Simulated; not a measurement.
# Sm4Au12, PBE: a self-consistent calculation at fixed positions

Program: an electronic-structure code (development build), plane waves with its own PAW datasets. The cell is strained, with displaced atoms. It was generated, and needn't be a real material.

## Input

Lengths are in Å, energies in eV and positions fractional. Keys for the starting density, mixing and convergence are left out.

```yaml
crystal:
  lattice:
    - [6.395847, -0.078733, -0.076489]
    - [-0.122242, 10.325698, 0.228001]
    - [-0.060598, 0.116342, 5.048181]
  atoms:
    - { symbol: Sm, position: [0.023616, 0.993931, 0.672789] }
    - { symbol: Sm, position: [0.028933, 0.518012, 0.684347] }
    - { symbol: Sm, position: [0.494866, 0.254164, 0.309476] }
    - { symbol: Sm, position: [0.444564, 0.736244, 0.369075] }
    - { symbol: Au, position: [0.951586, 0.221374, 0.317504] }
    - { symbol: Au, position: [0.991331, 0.756661, 0.316997] }
    - { symbol: Au, position: [0.474895, 0.977743, 0.652345] }
    - { symbol: Au, position: [0.515339, 0.510203, 0.691167] }
    - { symbol: Au, position: [0.249199, 0.014752, 0.137016] }
    - { symbol: Au, position: [0.24224, 0.498485, 0.181673] }
    - { symbol: Au, position: [0.769889, 0.002782, 0.167192] }
    - { symbol: Au, position: [0.762985, 0.51032, 0.116554] }
    - { symbol: Au, position: [0.746494, 0.242601, 0.86174] }
    - { symbol: Au, position: [0.750115, 0.748816, 0.862562] }
    - { symbol: Au, position: [0.247116, 0.233354, 0.877939] }
    - { symbol: Au, position: [0.267325, 0.773094, 0.81014] }
kpoints:
  mp_grid: { grid: [3, 2, 4], shift: [0.5, 0.5, 0.5] }
magnetization:
  spin_polarized: false
scf:
  occupations: { method: fermi_dirac }
  lower_state_search: "off"
hamiltonian:
  pseudopotentials: { kind: paw }
  xc: pbe
basis:
  ecutwfc: 420
```

## Result

- Free energy: -190758.6081 eV per cell, -11922.4130 eV per atom (its zero depends on the PAW datasets)
- Energy extrapolated to zero smearing: -190756.9481 eV per cell
- Valence electrons: 292
- k-points at the start of the run: 12
- Spin: not polarised

Electrons near each atom are the smooth valence density's integral over a sphere (radii in Å: Sm 1.40, Au 1.40). The spheres may overlap, only waves up to 11 Å⁻¹ are summed, and the values aren't ionic charges.

| Atom | Electrons |
|---|---|
| Sm 1 | 13.83 |
| Sm 2 | 13.74 |
| Sm 3 | 13.77 |
| Sm 4 | 13.87 |
| Au 5 | 17.91 |
| Au 6 | 17.85 |
| Au 7 | 17.90 |
| Au 8 | 17.86 |
| Au 9 | 17.98 |
| Au 10 | 17.88 |
| Au 11 | 17.86 |
| Au 12 | 17.89 |
| Au 13 | 17.87 |
| Au 14 | 17.86 |
| Au 15 | 17.93 |
| Au 16 | 18.05 |

Long-wave Fourier components of the smooth valence density, as its integral over the cell times exp(-iG·r), in electrons:

| h k l | d, Å | Re | Im |
|---|---|---|---|
| 0 1 0 | 10.316 | 7.46 | 5.12 |
| 1 0 0 | 6.393 | 2.44 | -4.64 |
| 1 -1 0 | 5.492 | -0.87 | -4.55 |
| 1 1 0 | 5.378 | 10.8 | -6.96 |
| 0 2 0 | 5.158 | 0.85 | -11.0 |
| 0 0 1 | 5.043 | 22.7 | -0.38 |
| 0 1 1 | 4.613 | -13.1 | -13.1 |
| 0 1 -1 | 4.453 | 8.11 | -10.4 |
| 1 -2 0 | 4.061 | -11.2 | 0.67 |
| 1 0 -1 | 4.005 | 0.26 | 26.3 |
| 1 2 0 | 3.969 | -3.43 | -12.8 |
| 1 0 1 | 3.916 | 9.54 | -9.55 |
| 1 -1 -1 | 3.798 | 5.00 | -7.79 |
| 0 2 1 | 3.689 | -8.53 | -6.20 |

This state isn't known to be the ground state.
